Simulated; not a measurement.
# P2K4Be, a composed functional: a self-consistent calculation at fixed positions

Program: an electronic-structure code (development build), plane waves with its own PAW datasets. The cell is strained, with displaced atoms. It was generated, and needn't be a real material.

## Input

Lengths are in Å, energies in eV and positions fractional. Keys for the starting density, mixing and convergence are left out.

```yaml
crystal:
  lattice:
    - [5.61468, -0.125012, 0.0888]
    - [-2.915603, 4.766484, -0.13152]
    - [0.205302, -3.286793, 8.195233]
  atoms:
    - { symbol: P, position: [0.081086, 0.152718, 0.236833] }
    - { symbol: P, position: [0.927819, 0.853143, 0.770964] }
    - { symbol: K, position: [0.379643, 0.758772, 0.133369] }
    - { symbol: K, position: [0.630803, 0.253133, 0.872156] }
    - { symbol: K, position: [0.193872, 0.402751, 0.625412] }
    - { symbol: K, position: [0.791574, 0.569102, 0.364604] }
    - { symbol: Be, position: [0.020827, 0.014969, 0.006059] }
kpoints:
  mp_grid: { grid: [2, 3, 1], shift: [0, 0, 0] }
magnetization:
  spin_polarized: false
scf:
  occupations: { method: fermi_dirac }
hamiltonian:
  pseudopotentials: { kind: paw }
  xc:
    exchange: hjs_pbesol
    correlation: pbesol
    exx: { coeff: 0.305, omega: 0.175 }
basis:
  ecutwfc: 420
```

## Result

The hybrid ran on the mesh above. Its free energy and density were then corrected to a 4×4×3 mesh, by adding the change that a PBEsol run showed between the two meshes.

- Free energy: -7686.5397 eV per cell, -1098.0771 eV per atom (its zero depends on the PAW datasets)
- Valence electrons: 48
- k-points at the start of the run: 4
- Spin: not polarised

Electrons near each atom are the smooth valence density's integral over a sphere (radii in Å: P 1.39, K 1.40, Be 1.31). The spheres may overlap, only waves up to 11 Å⁻¹ are summed, and the values aren't ionic charges.

| Atom | Electrons |
|---|---|
| P 1 | 4.57 |
| P 2 | 4.52 |
| K 3 | 7.85 |
| K 4 | 7.85 |
| K 5 | 7.85 |
| K 6 | 7.84 |
| Be 7 | 2.44 |

Long-wave Fourier components of the smooth valence density, as its integral over the cell times exp(-iG·r), in electrons:

| h k l | d, Å | Re | Im |
|---|---|---|---|
| 0 0 1 | 8.130 | 2.69 | -0.61 |
| 1 -1 0 | 4.774 | 0.98 | -0.27 |
| 1 0 0 | 4.645 | 2.19 | 0.14 |
| 0 1 -1 | 4.644 | 0.84 | 0.34 |
| 1 -1 1 | 4.631 | -6.34 | -0.10 |
| 1 0 -1 | 4.394 | -6.45 | -0.27 |
| 0 1 0 | 4.332 | -5.99 | -1.17 |
| 0 0 2 | 4.065 | -7.04 | 0.21 |
| 0 1 -2 | 3.788 | -6.77 | 0.15 |
| 1 0 1 | 3.749 | -7.30 | 1.03 |
| 1 -1 -1 | 3.743 | -6.23 | -0.77 |
| 1 -1 2 | 3.544 | 16.4 | 0.10 |
| 1 0 -2 | 3.380 | 16.0 | -0.25 |
| 0 1 1 | 3.325 | 16.0 | 0.86 |

This state isn't known to be the ground state.
